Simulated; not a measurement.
# SnMn3N, revPBE with spin-orbit coupling: a self-consistent calculation at fixed positions

Program: an electronic-structure code (development build), plane waves with its own PAW datasets. The cell matches entry 1009050 of the Crystallography Open Database, at 1.039 times its volume per atom.

## Input

Lengths are in Å, energies in eV and positions fractional. Keys for the starting density, mixing and convergence are left out.

```yaml
crystal:
  lattice:
    - [4.11253705, 0.0, 0.0]
    - [0.0, 4.11253705, 0.0]
    - [0.0, 0.0, 4.11253705]
  atoms:
    - { symbol: Sn, position: [0.0, 0.0, 0.0] }
    - { symbol: Mn, position: [0.0, 0.5, 0.5], spin: 4.5, spin_axis: [0.0, 0.0, 1.0] }
    - { symbol: Mn, position: [0.5, 0.0, 0.5], spin: -4.5, spin_axis: [0.0, 0.0, 1.0] }
    - { symbol: Mn, position: [0.5, 0.5, 0.0], spin: 4.5, spin_axis: [0.0, 0.0, 1.0] }
    - { symbol: "N", position: [0.5, 0.5, 0.5] }
kpoints:
  mp_grid: { grid: [5, 5, 5], shift: [0.0, 0.0, 0.0] }
magnetization:
  noncollinear: true
  spin_orbit: true
scf:
  occupations: { method: fermi_dirac, width: 0.1297 }
hamiltonian:
  pseudopotentials: { kind: paw_fr }
  xc: revpbe
basis:
  ecutwfc: 420
```

## Result

- Free energy: -18125.2903 eV per cell, -3625.0581 eV per atom (its zero depends on the PAW datasets)
- Energy extrapolated to zero smearing: -18125.1837 eV per cell
- Valence electrons: 64
- k-points at the start of the run: 27
- Spin: spinor wavefunctions
- Total spin moment of the cell: about (0.0, 0.0, 3.1) μB

Electrons near each atom are the smooth valence density's integral over a sphere (radii in Å: Sn 1.40, Mn 1.40, N 1.02). The spheres may overlap, only waves up to 11 Å⁻¹ are summed, and the values aren't ionic charges. The spin moments are the program's own, under a smooth weight round each atom that overlaps its neighbours', so an atom can show some of a neighbour's spin and they needn't add up to the total.

| Atom | Electrons | Spin moment (x, y, z), μB |
|---|---|---|
| Sn 1 | 12.39 | 0.00, 0.00, -0.02 |
| Mn 2 | 14.55 | 0.00, 0.00, 2.91 |
| Mn 3 | 14.55 | 0.00, 0.00, -2.91 |
| Mn 4 | 14.55 | 0.00, 0.00, 2.91 |
| N 5 | 4.98 | 0.00, 0.00, 0.14 |

Long-wave Fourier components of the smooth valence density, as its integral over the cell times exp(-iG·r), in electrons:

| h k l | d, Å | Re | Im |
|---|---|---|---|
| 0 0 1 | 4.112 | -5.94 | 0.00 |
| 0 1 0 | 4.112 | -5.96 | 0.00 |
| 1 0 0 | 4.112 | -5.94 | 0.00 |
| 0 1 1 | 2.908 | 1.01 | 0.00 |
| 0 1 -1 | 2.908 | 1.01 | 0.00 |
| 1 0 1 | 2.908 | 1.01 | 0.00 |
| 1 0 -1 | 2.908 | 1.01 | 0.00 |
| 1 1 0 | 2.908 | 1.01 | 0.00 |
| 1 -1 0 | 2.908 | 1.01 | 0.00 |
| 1 1 1 | 2.374 | 30.1 | 0.00 |
| 1 1 -1 | 2.374 | 30.1 | 0.00 |
| 1 -1 1 | 2.374 | 30.1 | 0.00 |
| 1 -1 -1 | 2.374 | 30.1 | 0.00 |
| 0 0 2 | 2.056 | 30.7 | 0.00 |

A later search on this cell and these settings reached a state 8.8 meV per atom lower, so the state above isn't the ground state.
